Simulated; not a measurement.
# Pr2Ni4, a composed functional: a self-consistent calculation at fixed positions

Program: an electronic-structure code (development build), plane waves with its own PAW datasets. The cell is a known structure type with other elements put in, at an estimated volume. It was generated, and needn't be a real material.

## Input

Lengths are in Å, energies in eV and positions fractional. Keys for the starting density, mixing and convergence are left out.

```yaml
crystal:
  lattice:
    - [0.0, 3.755669, 3.755669]
    - [3.755669, 0.0, 3.755669]
    - [3.755669, 3.755669, 0.0]
  atoms:
    - { symbol: Pr, position: [0.0, 0.0, 0.0] }
    - { symbol: Pr, position: [0.25, 0.25, 0.25] }
    - { symbol: Ni, position: [0.625, 0.625, 0.625] }
    - { symbol: Ni, position: [0.125, 0.625, 0.625] }
    - { symbol: Ni, position: [0.625, 0.625, 0.125] }
    - { symbol: Ni, position: [0.625, 0.125, 0.625] }
kpoints:
  mp_grid: { grid: [4, 4, 4], shift: [0.0, 0.0, 0.0] }
magnetization:
  spin_polarized: false
scf:
  occupations: { method: fermi_dirac }
  lower_state_search: "off"
hamiltonian:
  pseudopotentials: { kind: paw }
  xc:
    exchange: { pbe: { weight: 1.0, kappa: 0.878, mu: 0.2384 } }
    correlation: pbe
basis:
  ecutwfc: 420
```

## Result

- Free energy: -37305.9155 eV per cell, -6217.6526 eV per atom (its zero depends on the PAW datasets)
- Energy extrapolated to zero smearing: -37305.4913 eV per cell
- Valence electrons: 98
- k-points at the start of the run: 8
- Spin: not polarised

Electrons near each atom are the smooth valence density's integral over a sphere (radii in Å: Pr 1.40, Ni 1.38). The spheres may overlap, only waves up to 11 Å⁻¹ are summed, and the values aren't ionic charges.

| Atom | Electrons |
|---|---|
| Pr 1 | 10.66 |
| Pr 2 | 10.66 |
| Ni 3 | 17.54 |
| Ni 4 | 17.54 |
| Ni 5 | 17.54 |
| Ni 6 | 17.54 |

Long-wave Fourier components of the smooth valence density, as its integral over the cell times exp(-iG·r), in electrons:

| h k l | d, Å | Re | Im |
|---|---|---|---|
| 0 0 1 | 4.337 | -13.7 | 13.7 |
| 0 1 0 | 4.337 | -13.7 | 13.7 |
| 1 0 0 | 4.337 | -13.7 | 13.7 |
| 1 1 1 | 4.337 | -13.7 | -13.7 |
| 0 1 -1 | 2.656 | 9.15 | 0.00 |
| 1 0 -1 | 2.656 | 9.15 | 0.00 |
| 1 1 2 | 2.656 | 9.15 | 0.00 |
| 1 -1 0 | 2.656 | 9.15 | 0.00 |
| 1 2 1 | 2.656 | 9.15 | 0.00 |
| 2 1 1 | 2.656 | 9.15 | 0.00 |
| 0 1 2 | 2.265 | 19.6 | 19.6 |
| 0 2 1 | 2.265 | 19.6 | 19.6 |
| 1 0 2 | 2.265 | 19.6 | 19.6 |
| 1 1 -1 | 2.265 | 19.6 | -19.6 |

This state isn't known to be the ground state.
